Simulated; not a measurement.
# K2Cl6Na, PBE: a self-consistent calculation at fixed positions

Program: an electronic-structure code (development build), plane waves with its own PAW datasets. The cell is a known structure type with other elements put in, at an estimated volume. It was generated, and needn't be a real material.

## Input

Lengths are in Å, energies in eV and positions fractional. Keys for the starting density, mixing and convergence are left out.

```yaml
crystal:
  lattice:
    - [0.0, 4.914165, 4.914165]
    - [4.914165, 0.0, 4.914165]
    - [4.914165, 4.914165, 0.0]
  atoms:
    - { symbol: K, position: [0.25, 0.25, 0.25] }
    - { symbol: K, position: [0.75, 0.75, 0.75] }
    - { symbol: Cl, position: [0.76, 0.24, 0.24] }
    - { symbol: Cl, position: [0.24, 0.76, 0.24] }
    - { symbol: Cl, position: [0.24, 0.76, 0.76] }
    - { symbol: Cl, position: [0.76, 0.24, 0.76] }
    - { symbol: Cl, position: [0.24, 0.24, 0.76] }
    - { symbol: Cl, position: [0.76, 0.76, 0.24] }
    - { symbol: Na, position: [0.0, 0.0, 0.0] }
kpoints:
  mp_grid: { grid: [3, 3, 3], shift: [0.0, 0.0, 0.0] }
magnetization:
  spin_polarized: false
scf:
  occupations: { method: cold, width: 0.011 }
  lower_state_search: "off"
hamiltonian:
  pseudopotentials: { kind: paw }
  xc: pbe
basis:
  ecutwfc: 420
```

## Result

- Free energy: -11045.9727 eV per cell, -1227.3303 eV per atom (its zero depends on the PAW datasets)
- Energy extrapolated to zero smearing: -11045.9715 eV per cell
- Valence electrons: 69
- k-points at the start of the run: 4
- Spin: not polarised

Electrons near each atom are the smooth valence density's integral over a sphere (radii in Å: K 1.40, Cl 1.28, Na 1.40). The spheres may overlap, only waves up to 11 Å⁻¹ are summed, and the values aren't ionic charges.

| Atom | Electrons |
|---|---|
| K 1 | 7.79 |
| K 2 | 7.79 |
| Cl 3 | 6.07 |
| Cl 4 | 6.07 |
| Cl 5 | 6.07 |
| Cl 6 | 6.07 |
| Cl 7 | 6.07 |
| Cl 8 | 6.07 |
| Na 9 | 9.07 |

Long-wave Fourier components of the smooth valence density, as its integral over the cell times exp(-iG·r), in electrons:

| h k l | d, Å | Re | Im |
|---|---|---|---|
| 0 0 1 | 5.674 | 10.2 | 0.00 |
| 0 1 0 | 5.674 | 10.2 | 0.00 |
| 1 0 0 | 5.674 | 10.2 | 0.00 |
| 1 1 1 | 5.674 | 10.2 | 0.00 |
| 0 1 1 | 4.914 | 5.09 | 0.00 |
| 1 0 1 | 4.914 | 5.09 | 0.00 |
| 1 1 0 | 4.914 | 5.09 | 0.00 |
| 0 1 -1 | 3.475 | 10.2 | 0.00 |
| 1 0 -1 | 3.475 | 10.2 | 0.00 |
| 1 1 2 | 3.475 | 10.2 | 0.00 |
| 1 2 1 | 3.475 | 10.2 | 0.00 |
| 1 -1 0 | 3.475 | 10.2 | 0.00 |
| 2 1 1 | 3.475 | 10.2 | 0.00 |
| 0 1 2 | 2.963 | 6.18 | 0.00 |

This state isn't known to be the ground state.
